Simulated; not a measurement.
# CuBi2Ti, HSE06: a self-consistent calculation at fixed positions

Program: an electronic-structure code (development build), plane waves with its own PAW datasets. The cell is a known structure type with other elements put in, then strained and with its atoms displaced. It was generated, and needn't be a real material.

## Input

Lengths are in Å, energies in eV and positions fractional. Keys for the starting density, mixing and convergence are left out.

```yaml
crystal:
  lattice:
    - [0.018972, 3.264397, 3.238066]
    - [3.264537, 0.005729, 3.251309]
    - [3.231581, 3.244684, 0.038685]
  atoms:
    - { symbol: Cu, position: [0.539482, 0.499088, 0.466743] }
    - { symbol: Bi, position: [0.678797, 0.790911, 0.741689] }
    - { symbol: Bi, position: [0.978119, 0.021314, 0.993858] }
    - { symbol: Ti, position: [0.243074, 0.258011, 0.179697] }
kpoints:
  mp_grid: { grid: [3, 3, 3], shift: [0, 0, 0] }
magnetization:
  spin_polarized: false
scf:
  occupations: { method: gaussian, width: 0.2869 }
hamiltonian:
  pseudopotentials: { kind: paw }
  xc: hse06
basis:
  ecutwfc: 420
```

## Result

The hybrid ran on the mesh above. Its free energy and density were then corrected to a 5×5×5 mesh, by adding the change that a PBE run showed between the two meshes.

- Free energy: -33918.6535 eV per cell, -8479.6634 eV per atom (its zero depends on the PAW datasets)
- Valence electrons: 61
- k-points at the start of the run: 14
- Spin: not polarised

Electrons near each atom are the smooth valence density's integral over a sphere (radii in Å: Cu 1.40, Bi 1.40, Ti 1.40). The spheres may overlap, only waves up to 11 Å⁻¹ are summed, and the values aren't ionic charges.

| Atom | Electrons |
|---|---|
| Cu 1 | 18.72 |
| Bi 2 | 13.27 |
| Bi 3 | 13.41 |
| Ti 4 | 11.10 |

Long-wave Fourier components of the smooth valence density, as its integral over the cell times exp(-iG·r), in electrons:

| h k l | d, Å | Re | Im |
|---|---|---|---|
| 1 1 1 | 3.764 | -7.50 | -0.76 |
| 0 1 0 | 3.755 | -4.24 | -0.54 |
| 1 0 0 | 3.734 | -9.62 | 5.47 |
| 0 0 1 | 3.704 | -2.71 | -0.97 |
| 1 0 1 | 3.252 | 9.22 | -6.85 |
| 0 1 1 | 3.238 | 7.82 | 1.13 |
| 1 1 0 | 3.225 | 7.13 | -5.13 |
| 1 2 1 | 2.304 | 29.0 | 1.21 |
| 1 -1 0 | 2.300 | 27.5 | 2.42 |
| 2 1 1 | 2.299 | 26.8 | 3.60 |
| 1 1 2 | 2.289 | 26.8 | 8.61 |
| 0 1 -1 | 2.281 | 28.0 | -7.86 |
| 1 0 -1 | 2.267 | 26.8 | -5.08 |
| 2 1 2 | 1.963 | -6.27 | 2.03 |

This state isn't known to be the ground state.
